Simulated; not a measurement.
# Cu7Zn7, PBEsol +U: a self-consistent calculation at fixed positions

Program: an electronic-structure code (development build), plane waves with its own PAW datasets. The cell is a slab in vacuum. It was generated, and needn't be a real material.

## Input

Lengths are in Å, energies in eV and positions fractional. Keys for the starting density, mixing and convergence are left out.

```yaml
crystal:
  lattice:
    - [2.914428, 0.0, 0.0]
    - [0.109186, 2.828691, 0.0]
    - [0.0, 0.0, 36.70740411]
  atoms:
    - { symbol: Cu, position: [0.033322, 0.08576, 0.23156091], spin: 1.0 }
    - { symbol: Cu, position: [0.122928, 0.981257, 0.32217952], spin: 1.0 }
    - { symbol: Cu, position: [0.026973, 0.978479, 0.41654883], spin: 1.0 }
    - { symbol: Cu, position: [0.050762, 0.997761, 0.48494096], spin: 1.0 }
    - { symbol: Cu, position: [0.941078, 0.09249, 0.56922474], spin: 1.0 }
    - { symbol: Cu, position: [0.090145, 0.949302, 0.64783853], spin: 1.0 }
    - { symbol: Cu, position: [0.167905, 0.902591, 0.74225454], spin: 1.0 }
    - { symbol: Zn, position: [0.438033, 0.462434, 0.27803603] }
    - { symbol: Zn, position: [0.621615, 0.548605, 0.37327357] }
    - { symbol: Zn, position: [0.51165, 0.347387, 0.44692414] }
    - { symbol: Zn, position: [0.555031, 0.448032, 0.53624] }
    - { symbol: Zn, position: [0.503971, 0.377245, 0.60407257] }
    - { symbol: Zn, position: [0.629321, 0.350826, 0.69707267] }
    - { symbol: Zn, position: [0.616137, 0.391393, 0.76843909] }
kpoints:
  mp_grid: { grid: [6, 6, 1], shift: [0.5, 0.5, 0.0] }
magnetization:
  spin_polarized: true
scf:
  occupations: { method: fermi_dirac }
hamiltonian:
  pseudopotentials: { kind: paw }
  xc: pbesol
  hubbard:
    projectors: all-electron-ortho-atomic
    sites: [{ species: Cu, l: d, u_eff: 4.05 }]
efield:
  axis: 3
  dipole_correction: true
  amplitude: 0.129
basis:
  ecutwfc: 420
```

## Result

- Free energy: -69079.8101 eV per cell, -4934.2722 eV per atom (its zero depends on the PAW datasets)
- Energy extrapolated to zero smearing: -69079.7564 eV per cell
- Valence electrons: 217
- k-points at the start of the run: 18
- Spin: collinear, with every site's spin moment under 0.01 μB

Electrons near each atom are the smooth valence density's integral over a sphere (radii in Å: Cu 1.40, Zn 1.40). The spheres may overlap, only waves up to 11 Å⁻¹ are summed, and the values aren't ionic charges.

| Atom | Electrons |
|---|---|
| Cu 1 | 18.26 |
| Cu 2 | 18.53 |
| Cu 3 | 19.27 |
| Cu 4 | 18.78 |
| Cu 5 | 19.71 |
| Cu 6 | 18.56 |
| Cu 7 | 19.18 |
| Zn 8 | 11.39 |
| Zn 9 | 11.32 |
| Zn 10 | 12.19 |
| Zn 11 | 12.06 |
| Zn 12 | 12.11 |
| Zn 13 | 11.36 |
| Zn 14 | 11.76 |

Long-wave Fourier components of the smooth valence density, as its integral over the cell times exp(-iG·r), in electrons:

| h k l | d, Å | Re | Im |
|---|---|---|---|
| 0 0 1 | 36.707 | -116 | 3.87 |
| 0 0 2 | 18.354 | -23.2 | -1.91 |
| 0 0 3 | 12.236 | 18.7 | -3.30 |
| 0 0 4 | 9.177 | 29.4 | 2.92 |
| 0 0 5 | 7.341 | 4.05 | 0.78 |
| 0 0 6 | 6.118 | -37.5 | 5.38 |
| 0 0 7 | 5.244 | 5.20 | -15.4 |
| 0 0 8 | 4.588 | 8.08 | 5.93 |
| 0 0 9 | 4.079 | 25.3 | 14.5 |
| 0 0 10 | 3.671 | -21.7 | -8.14 |
| 0 0 11 | 3.337 | -21.1 | -23.0 |
| 0 0 12 | 3.059 | 24.9 | 33.0 |
| 1 0 0 | 2.912 | 35.0 | -17.3 |
| 1 0 1 | 2.903 | -27.7 | -10.0 |

This state isn't known to be the ground state.
